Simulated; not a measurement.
# Pr2Cl8Co3, PBE: a self-consistent calculation at fixed positions

Program: an electronic-structure code (development build), plane waves with its own PAW datasets. The cell is a known structure type with other elements put in, then strained and with its atoms displaced. It was generated, and needn't be a real material.

## Input

Lengths are in Å, energies in eV and positions fractional. Keys for the starting density, mixing and convergence are left out.

```yaml
crystal:
  lattice:
    - [7.351488, 0.098852, -0.074635]
    - [-3.590136, 6.448245, -0.044117]
    - [-3.712574, 2.034109, 6.532806]
  atoms:
    - { symbol: Pr, position: [0.157788, 0.832717, 0.468086] }
    - { symbol: Pr, position: [0.837281, 0.156096, 0.535953] }
    - { symbol: Cl, position: [0.904481, 0.077077, 0.20536] }
    - { symbol: Cl, position: [0.90027, 0.600182, 0.212911] }
    - { symbol: Cl, position: [0.417065, 0.097542, 0.209792] }
    - { symbol: Cl, position: [0.095244, 0.897422, 0.793586] }
    - { symbol: Cl, position: [0.584505, 0.894022, 0.788446] }
    - { symbol: Cl, position: [0.09893, 0.405564, 0.790047] }
    - { symbol: Co, position: [0.496236, 0.003045, 0.002293] }
    - { symbol: Co, position: [0.989508, 0.500984, 0.007728] }
    - { symbol: Co, position: [0.487704, 0.49548, 0.998517] }
    - { symbol: Cl, position: [0.420127, 0.584939, 0.234189] }
    - { symbol: Cl, position: [0.602667, 0.394414, 0.787847] }
kpoints:
  mp_grid: { grid: [3, 3, 3], shift: [0.0, 0.5, 0.5] }
magnetization:
  spin_polarized: false
scf:
  occupations: { method: fermi_dirac }
  lower_state_search: "off"
hamiltonian:
  pseudopotentials: { kind: paw }
  xc: pbe
basis:
  ecutwfc: 420
```

## Result

- Free energy: -37892.9823 eV per cell, -2914.8448 eV per atom (its zero depends on the PAW datasets)
- Energy extrapolated to zero smearing: -37892.1417 eV per cell
- Valence electrons: 133
- k-points at the start of the run: 14
- Spin: not polarised

Electrons near each atom are the smooth valence density's integral over a sphere (radii in Å: Pr 1.40, Cl 1.28, Co 1.39). The spheres may overlap, only waves up to 11 Å⁻¹ are summed, and the values aren't ionic charges.

| Atom | Electrons |
|---|---|
| Pr 1 | 10.44 |
| Pr 2 | 10.41 |
| Cl 3 | 6.25 |
| Cl 4 | 6.29 |
| Cl 5 | 6.28 |
| Cl 6 | 6.26 |
| Cl 7 | 6.27 |
| Cl 8 | 6.28 |
| Co 9 | 16.21 |
| Co 10 | 16.15 |
| Co 11 | 16.19 |
| Cl 12 | 6.16 |
| Cl 13 | 6.19 |

Long-wave Fourier components of the smooth valence density, as its integral over the cell times exp(-iG·r), in electrons:

| h k l | d, Å | Re | Im |
|---|---|---|---|
| 0 0 1 | 6.520 | 38.2 | -0.76 |
| 0 1 0 | 6.210 | -4.99 | 0.34 |
| 1 0 0 | 6.088 | -5.67 | 0.42 |
| 1 -1 -1 | 6.027 | -2.93 | -0.83 |
| 1 0 -1 | 5.471 | -22.1 | -0.14 |
| 0 1 1 | 5.350 | -20.2 | -0.95 |
| 1 -1 0 | 5.299 | -22.7 | -1.73 |
| 0 1 -1 | 3.954 | -24.1 | -1.59 |
| 1 -1 -2 | 3.878 | -25.3 | -2.46 |
| 1 0 1 | 3.846 | -23.0 | -0.28 |
| 1 1 0 | 3.774 | 0.89 | 1.96 |
| 1 -2 -1 | 3.688 | 0.70 | -0.81 |
| 2 -1 -1 | 3.674 | 1.00 | -2.78 |
| 1 0 -2 | 3.392 | -11.8 | 1.04 |

This state isn't known to be the ground state.
